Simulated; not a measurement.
# CsS, PBE: a self-consistent calculation at fixed positions

Program: an electronic-structure code (development build), plane waves with its own PAW datasets. The system is an isolated atom, molecule or cluster in a periodic box.

## Input

Lengths are in Å, energies in eV and positions fractional. Keys for the starting density, mixing and convergence are left out.

```yaml
crystal:
  lattice:
    - [8.654983, 0.0, 0.0]
    - [0.0, 8.282755, 0.0]
    - [0.0, 0.0, 8.447388]
  atoms:
    - { symbol: Cs, position: [0.010762, 0.849287, 0.104652] }
    - { symbol: S, position: [0.702886, 0.78797, 0.751929] }
kpoints:
  mp_grid: { grid: [1, 1, 1], shift: [0.0, 0.0, 0.0] }
magnetization:
  spin_polarized: false
scf:
  occupations: { method: fermi_dirac }
  lower_state_search: "off"
hamiltonian:
  pseudopotentials: { kind: paw }
  xc: pbe
basis:
  ecutwfc: 420
```

## Result

- Free energy: -6571.5955 eV per cell, -3285.7977 eV per atom (its zero depends on the PAW datasets)
- Energy extrapolated to zero smearing: -6571.4639 eV per cell
- Valence electrons: 15
- k-points at the start of the run: 1
- Spin: not polarised

Electrons near each atom are the smooth valence density's integral over a sphere (radii in Å: Cs 1.40, S 1.32). The spheres may overlap, only waves up to 11 Å⁻¹ are summed, and the values aren't ionic charges.

| Atom | Electrons |
|---|---|
| Cs 1 | 6.66 |
| S 2 | 4.94 |

Long-wave Fourier components of the smooth valence density, as its integral over the cell times exp(-iG·r), in electrons:

| h k l | d, Å | Re | Im |
|---|---|---|---|
| 1 0 0 | 8.655 | 5.52 | 5.27 |
| 0 0 1 | 8.447 | 5.81 | 1.57 |
| 0 1 0 | 8.283 | 5.61 | 11.6 |
| 1 0 1 | 6.045 | -0.30 | -5.60 |
| 1 0 -1 | 6.045 | 10.3 | 5.15 |
| 1 1 0 | 5.984 | -1.15 | 4.66 |
| 1 -1 0 | 5.984 | 7.88 | -2.78 |
| 0 1 1 | 5.914 | 1.05 | 3.13 |
| 0 1 -1 | 5.914 | 4.86 | 5.20 |
| 1 1 1 | 4.883 | 5.59 | -3.37 |
| 1 1 -1 | 4.883 | -0.11 | 10.2 |
| 1 -1 1 | 4.883 | -2.82 | -1.59 |
| 1 -1 -1 | 4.883 | 7.69 | -5.90 |
| 2 0 0 | 4.327 | 1.61 | -2.95 |

This state isn't known to be the ground state.
